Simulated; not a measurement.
# YCu, PBE: a self-consistent calculation at fixed positions

Program: an electronic-structure code (development build), plane waves with its own PAW datasets. The cell is a known structure type with other elements put in, then strained and with its atoms displaced. It was generated, and needn't be a real material.

## Input

Lengths are in Å, energies in eV and positions fractional. Keys for the starting density, mixing and convergence are left out.

```yaml
crystal:
  lattice:
    - [3.38831, 0.004533, -0.001709]
    - [0.004533, 3.376238, 0.0084]
    - [-0.001709, 0.0084, 3.396829]
  atoms:
    - { symbol: "Y", position: [0.466751, 0.459005, 0.518609] }
    - { symbol: Cu, position: [0.006574, 0.032437, 0.986112] }
kpoints:
  mp_grid: { grid: [5, 5, 5], shift: [0.0, 0.0, 0.5] }
magnetization:
  spin_polarized: false
scf:
  occupations: { method: fermi_dirac }
  lower_state_search: "off"
hamiltonian:
  pseudopotentials: { kind: paw }
  xc: pbe
basis:
  ecutwfc: 420
```

## Result

- Free energy: -10474.1308 eV per cell, -5237.0654 eV per atom (its zero depends on the PAW datasets)
- Energy extrapolated to zero smearing: -10474.1099 eV per cell
- Valence electrons: 30
- k-points at the start of the run: 63
- Spin: not polarised

Electrons near each atom are the smooth valence density's integral over a sphere (radii in Å: Y 1.40, Cu 1.40). The spheres may overlap, only waves up to 11 Å⁻¹ are summed, and the values aren't ionic charges.

| Atom | Electrons |
|---|---|
| Y 1 | 8.99 |
| Cu 2 | 18.63 |

Long-wave Fourier components of the smooth valence density, as its integral over the cell times exp(-iG·r), in electrons:

| h k l | d, Å | Re | Im |
|---|---|---|---|
| 0 0 1 | 3.397 | 9.38 | 2.05 |
| 1 0 0 | 3.388 | 9.50 | -1.89 |
| 0 1 0 | 3.376 | 9.26 | -4.65 |
| 0 1 1 | 2.401 | 16.6 | -0.96 |
| 1 0 -1 | 2.400 | 16.5 | -0.42 |
| 1 0 1 | 2.398 | 16.7 | 0.95 |
| 1 1 0 | 2.395 | 15.9 | -1.40 |
| 0 1 -1 | 2.389 | 15.9 | -2.29 |
| 1 -1 0 | 2.388 | 16.5 | 1.89 |
| 1 1 1 | 1.960 | 8.31 | -2.70 |
| 1 -1 -1 | 1.958 | 8.26 | 0.64 |
| 1 1 -1 | 1.955 | 8.11 | -5.15 |
| 1 -1 1 | 1.950 | 7.96 | 3.18 |
| 0 0 2 | 1.698 | 11.5 | 1.28 |

This state isn't known to be the ground state.
